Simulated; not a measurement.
# Bi4S3, PBE: a self-consistent calculation at fixed positions

Program: an electronic-structure code (development build), plane waves with its own PAW datasets. The cell is disordered. It was generated, and needn't be a real material.

## Input

Lengths are in Å, energies in eV and positions fractional. Keys for the starting density, mixing and convergence are left out.

```yaml
crystal:
  lattice:
    - [5.61907, -0.46206, 0.27146]
    - [-0.288193, 5.950511, -0.264266]
    - [-0.931556, -0.000559, 5.964735]
  atoms:
    - { symbol: Bi, position: [0.255645, 0.519909, 0.503173] }
    - { symbol: Bi, position: [0.013073, 0.541998, 0.979947] }
    - { symbol: Bi, position: [0.077039, 0.001917, 0.67226] }
    - { symbol: Bi, position: [0.485635, 0.259642, 0.070964] }
    - { symbol: S, position: [0.730765, 0.33447, 0.545138] }
    - { symbol: S, position: [0.604899, 0.811173, 0.848985] }
    - { symbol: S, position: [0.63019, 0.871765, 0.343357] }
kpoints:
  mp_grid: { grid: [3, 3, 3], shift: [0.0, 0.0, 0.0] }
magnetization:
  spin_polarized: false
scf:
  occupations: { method: tetrahedron }
  lower_state_search: "off"
hamiltonian:
  pseudopotentials: { kind: paw }
  xc: pbe
basis:
  ecutwfc: 420
```

## Result

- Free energy: -52290.3808 eV per cell, -7470.0544 eV per atom (its zero depends on the PAW datasets)
- Valence electrons: 78
- k-points at the start of the run: 14
- Spin: not polarised

Electrons near each atom are the smooth valence density's integral over a sphere (radii in Å: Bi 1.40, S 1.32). The spheres may overlap, only waves up to 11 Å⁻¹ are summed, and the values aren't ionic charges.

| Atom | Electrons |
|---|---|
| Bi 1 | 12.68 |
| Bi 2 | 12.69 |
| Bi 3 | 12.65 |
| Bi 4 | 12.63 |
| S 5 | 5.10 |
| S 6 | 5.04 |
| S 7 | 5.00 |

Long-wave Fourier components of the smooth valence density, as its integral over the cell times exp(-iG·r), in electrons:

| h k l | d, Å | Re | Im |
|---|---|---|---|
| 0 0 1 | 5.995 | 0.68 | 8.68 |
| 0 1 0 | 5.904 | -9.82 | -3.83 |
| 1 0 0 | 5.560 | 2.68 | -8.56 |
| 1 -1 0 | 4.356 | -2.30 | -1.15 |
| 1 0 -1 | 4.325 | -6.53 | -6.61 |
| 0 1 -1 | 4.318 | 0.55 | -10.6 |
| 0 1 1 | 4.103 | -8.01 | 2.21 |
| 1 0 1 | 3.867 | 0.66 | 19.4 |
| 1 1 0 | 3.797 | -2.78 | 14.7 |
| 1 -1 -1 | 3.611 | -8.35 | -20.6 |
| 1 -1 1 | 3.443 | -7.04 | -9.49 |
| 1 1 -1 | 3.379 | -24.6 | -2.70 |
| 1 1 1 | 3.060 | -6.80 | 10.4 |
| 0 0 2 | 2.998 | 16.3 | -7.48 |

This state isn't known to be the ground state.
